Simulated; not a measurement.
# PbS, PBE: a self-consistent calculation at fixed positions

Program: an electronic-structure code (development build), plane waves with its own PAW datasets. The system is an isolated atom, molecule or cluster in a periodic box.

## Input

Lengths are in Å, energies in eV and positions fractional. Keys for the starting density, mixing and convergence are left out.

```yaml
crystal:
  lattice:
    - [13.164956, 0.0, 0.0]
    - [0.0, 11.465091, 0.0]
    - [0.0, 0.0, 10.543797]
  atoms:
    - { symbol: Pb, position: [0.334984, 0.251004, 0.295296] }
    - { symbol: S, position: [0.174103, 0.303374, 0.207005] }
kpoints:
  mp_grid: { grid: [1, 1, 1], shift: [0.0, 0.0, 0.0] }
magnetization:
  spin_polarized: false
scf:
  occupations: { method: fermi_dirac }
  lower_state_search: "off"
hamiltonian:
  pseudopotentials: { kind: paw }
  xc: pbe
basis:
  ecutwfc: 420
```

## Result

- Free energy: -12807.4486 eV per cell, -6403.7243 eV per atom (its zero depends on the PAW datasets)
- Energy extrapolated to zero smearing: -12807.4486 eV per cell
- Valence electrons: 20
- k-points at the start of the run: 1
- Spin: not polarised

Electrons near each atom are the smooth valence density's integral over a sphere (radii in Å: Pb 1.40, S 1.32). The spheres may overlap, only waves up to 11 Å⁻¹ are summed, and the values aren't ionic charges.

| Atom | Electrons |
|---|---|
| Pb 1 | 11.95 |
| S 2 | 5.13 |

Long-wave Fourier components of the smooth valence density, as its integral over the cell times exp(-iG·r), in electrons:

| h k l | d, Å | Re | Im |
|---|---|---|---|
| 1 0 0 | 13.165 | -3.87 | -16.7 |
| 0 1 0 | 11.465 | -2.04 | -18.6 |
| 0 0 1 | 10.544 | -2.04 | -18.0 |
| 1 1 0 | 8.646 | -16.4 | 5.65 |
| 1 -1 0 | 8.646 | 14.7 | -2.15 |
| 1 0 1 | 8.230 | -12.6 | 5.19 |
| 1 0 -1 | 8.230 | 17.5 | -1.93 |
| 0 1 1 | 7.761 | -17.3 | 3.89 |
| 0 1 -1 | 7.761 | 16.4 | 0.24 |
| 1 1 1 | 6.686 | 6.62 | 12.9 |
| 1 1 -1 | 6.686 | -3.69 | -16.7 |
| 1 -1 1 | 6.686 | -3.87 | -10.6 |
| 1 -1 -1 | 6.686 | 0.17 | 16.0 |
| 2 0 0 | 6.582 | -8.73 | 5.97 |

This state isn't known to be the ground state.
